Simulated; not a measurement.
# Ag6Se4Rb2, r2SCAN: a self-consistent calculation at fixed positions

Program: an electronic-structure code (development build), plane waves with its own PAW datasets. The cell is strained, with displaced atoms. It was generated, and needn't be a real material.

## Input

Lengths are in Å, energies in eV and positions fractional. Keys for the starting density, mixing and convergence are left out.

```yaml
crystal:
  lattice:
    - [0.047743, 4.504124, -0.002293]
    - [8.281266, -2.161852, -0.061464]
    - [3.64138, 0.043102, -7.914367]
  atoms:
    - { symbol: Ag, position: [0.069321, 0.102142, 0.608009] }
    - { symbol: Ag, position: [0.955792, 0.889164, 0.395546] }
    - { symbol: Se, position: [0.517169, 0.057196, 0.777092] }
    - { symbol: Se, position: [0.481673, 0.945998, 0.22845] }
    - { symbol: Ag, position: [0.594074, 0.181265, 0.362478] }
    - { symbol: Ag, position: [0.393753, 0.81932, 0.631143] }
    - { symbol: Ag, position: [0.68895, 0.384821, 0.557276] }
    - { symbol: Ag, position: [0.285295, 0.614226, 0.433912] }
    - { symbol: Se, position: [0.180802, 0.394358, 0.304857] }
    - { symbol: Se, position: [0.80186, 0.597691, 0.702496] }
    - { symbol: Rb, position: [0.165213, 0.275885, 0.9625] }
    - { symbol: Rb, position: [0.871709, 0.734099, 0.04865] }
kpoints:
  mp_grid: { grid: [4, 3, 3], shift: [0.5, 0.5, 0.5] }
magnetization:
  spin_polarized: false
scf:
  occupations: { method: fermi_dirac, width: 0.0374 }
  lower_state_search: "off"
hamiltonian:
  pseudopotentials: { kind: paw }
  xc: r2scan
basis:
  ecutwfc: 500
```

## Result

- Free energy: -74098.1381 eV per cell, -6174.8448 eV per atom (its zero depends on the PAW datasets)
- Energy extrapolated to zero smearing: -74098.1381 eV per cell
- Valence electrons: 196
- k-points at the start of the run: 18
- Spin: not polarised

Electrons near each atom are the smooth valence density's integral over a sphere (radii in Å: Ag 1.40, Se 1.40, Rb 1.40). The spheres may overlap, only waves up to 11 Å⁻¹ are summed, and the values aren't ionic charges.

| Atom | Electrons |
|---|---|
| Ag 1 | 18.08 |
| Ag 2 | 18.10 |
| Se 3 | 15.10 |
| Se 4 | 15.11 |
| Ag 5 | 18.03 |
| Ag 6 | 18.01 |
| Ag 7 | 18.12 |
| Ag 8 | 18.13 |
| Se 9 | 15.06 |
| Se 10 | 15.03 |
| Rb 11 | 7.46 |
| Rb 12 | 7.46 |

Long-wave Fourier components of the smooth valence density, as its integral over the cell times exp(-iG·r), in electrons:

| h k l | d, Å | Re | Im |
|---|---|---|---|
| 0 0 1 | 7.887 | -74.3 | -1.43 |
| 0 1 0 | 7.518 | 18.1 | -0.17 |
| 0 1 1 | 7.171 | -1.44 | -0.28 |
| 0 1 -1 | 4.560 | 7.10 | -0.84 |
| 1 0 0 | 4.337 | -14.6 | -4.38 |
| 0 1 2 | 4.330 | -7.20 | -0.95 |
| 1 -1 0 | 4.292 | -20.6 | -6.03 |
| 0 2 1 | 4.145 | 22.7 | 0.95 |
| 1 0 1 | 4.015 | -12.2 | 0.76 |
| 1 -1 -1 | 3.976 | -12.9 | 0.08 |
| 0 0 2 | 3.943 | -10.5 | 1.99 |
| 0 2 0 | 3.759 | 7.70 | 1.08 |
| 1 0 -1 | 3.617 | 15.1 | 3.96 |
| 1 -1 1 | 3.592 | 27.4 | 5.16 |

This state isn't known to be the ground state.
